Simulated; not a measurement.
# VF3K, r2SCAN: a self-consistent calculation at fixed positions

Program: an electronic-structure code (development build), plane waves with its own PAW datasets. The cell is strained, with displaced atoms. It was generated, and needn't be a real material.

## Input

Lengths are in Å, energies in eV and positions fractional. Keys for the starting density, mixing and convergence are left out.

```yaml
crystal:
  lattice:
    - [4.093025, -0.036712, 0.04878]
    - [-0.036712, 4.101819, -0.044232]
    - [0.04878, -0.044232, 4.190463]
  atoms:
    - { symbol: V, position: [0.502449, 0.519938, 0.503862] }
    - { symbol: F, position: [0.473946, 0.486408, 0.003114] }
    - { symbol: F, position: [0.997701, 0.481685, 0.460165] }
    - { symbol: F, position: [0.499092, 0.040142, 0.49827] }
    - { symbol: K, position: [0.987564, 0.997779, 0.034963] }
kpoints:
  mp_grid: { grid: [5, 5, 4], shift: [0.5, 0.5, 0.0] }
magnetization:
  spin_polarized: false
scf:
  occupations: { method: fermi_dirac }
  lower_state_search: "off"
hamiltonian:
  pseudopotentials: { kind: paw }
  xc: r2scan
basis:
  ecutwfc: 500
```

## Result

- Free energy: -6892.9835 eV per cell, -1378.5967 eV per atom (its zero depends on the PAW datasets)
- Energy extrapolated to zero smearing: -6892.8635 eV per cell
- Valence electrons: 43
- k-points at the start of the run: 51
- Spin: not polarised

Electrons near each atom are the smooth valence density's integral over a sphere (radii in Å: V 1.40, F 0.96, K 1.40). The spheres may overlap, only waves up to 11 Å⁻¹ are summed, and the values aren't ionic charges.

| Atom | Electrons |
|---|---|
| V 1 | 12.34 |
| F 2 | 6.74 |
| F 3 | 6.76 |
| F 4 | 6.76 |
| K 5 | 7.84 |

Long-wave Fourier components of the smooth valence density, as its integral over the cell times exp(-iG·r), in electrons:

| h k l | d, Å | Re | Im |
|---|---|---|---|
| 0 0 1 | 4.189 | -9.81 | -2.90 |
| 0 1 0 | 4.101 | -9.89 | -1.48 |
| 1 0 0 | 4.092 | -9.75 | -0.31 |
| 1 0 1 | 2.962 | 7.98 | -3.18 |
| 0 1 -1 | 2.962 | 7.79 | 0.43 |
| 1 -1 0 | 2.922 | 7.84 | 0.80 |
| 0 1 1 | 2.900 | 7.25 | 0.66 |
| 1 0 -1 | 2.894 | 7.63 | 1.76 |
| 1 1 0 | 2.871 | 7.49 | 1.25 |
| 1 -1 1 | 2.433 | 11.1 | 1.06 |
| 1 1 1 | 2.370 | 10.5 | 2.38 |
| 1 1 -1 | 2.367 | 10.5 | 1.48 |
| 1 -1 -1 | 2.362 | 10.5 | 0.14 |
| 0 0 2 | 2.094 | 21.1 | 0.29 |

This state isn't known to be the ground state.
